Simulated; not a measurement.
# TlHo, r2SCAN: a self-consistent calculation at fixed positions

Program: an electronic-structure code (development build), plane waves with its own PAW datasets. The cell is strained, with displaced atoms. It was generated, and needn't be a real material.

## Input

Lengths are in Å, energies in eV and positions fractional. Keys for the starting density, mixing and convergence are left out.

```yaml
crystal:
  lattice:
    - [3.663165, 0.055235, 0.027079]
    - [0.055235, 3.724585, -0.073765]
    - [0.027079, -0.073765, 3.720829]
  atoms:
    - { symbol: Tl, position: [0.521851, 0.491198, 0.496087], spin: 0.0 }
    - { symbol: Ho, position: [0.998026, 0.026898, 0.023212], spin: 4.0 }
kpoints:
  mp_grid: { grid: [5, 5, 5], shift: [0.0, 0.5, 0.0] }
magnetization:
  spin_polarized: true
scf:
  occupations: { method: fermi_dirac }
hamiltonian:
  pseudopotentials: { kind: paw }
  xc: r2scan
basis:
  ecutwfc: 500
```

## Result

- Free energy: -22791.4544 eV per cell, -11395.7272 eV per atom (its zero depends on the PAW datasets)
- Energy extrapolated to zero smearing: -22791.4052 eV per cell
- Valence electrons: 34
- k-points at the start of the run: 63
- Spin: collinear
- Total spin moment of the cell: about 3.7 μB

Electrons near each atom are the smooth valence density's integral over a sphere (radii in Å: Tl 1.40, Ho 1.40). The spheres may overlap, only waves up to 11 Å⁻¹ are summed, and the values aren't ionic charges. The spin moments are the program's own, from other spheres that don't overlap.

| Atom | Electrons | Spin moment, μB |
|---|---|---|
| Tl 1 | 11.51 | -0.01 |
| Ho 2 | 18.88 | 3.63 |

Long-wave Fourier components of the smooth valence density, as its integral over the cell times exp(-iG·r), in electrons:

| h k l | d, Å | Re | Im |
|---|---|---|---|
| 0 1 0 | 3.721 | 6.60 | -3.06 |
| 0 0 1 | 3.718 | 6.66 | -2.45 |
| 1 0 0 | 3.662 | 6.87 | 1.35 |
| 0 1 -1 | 2.684 | 18.5 | -0.10 |
| 1 1 0 | 2.650 | 18.1 | -2.40 |
| 1 0 1 | 2.630 | 18.0 | -2.28 |
| 1 0 -1 | 2.589 | 17.6 | 0.96 |
| 0 1 1 | 2.579 | 17.1 | -3.26 |
| 1 -1 0 | 2.571 | 17.4 | 1.06 |
| 1 1 -1 | 2.176 | 6.06 | 0.35 |
| 1 -1 1 | 2.154 | 6.06 | 1.08 |
| 1 1 1 | 2.141 | 5.53 | -2.80 |
| 1 -1 -1 | 2.078 | 5.46 | 4.04 |
| 0 2 0 | 1.861 | 11.3 | -2.47 |

This state isn't known to be the ground state. An open f shell has many self-consistent states, and a run often ends in a higher one.
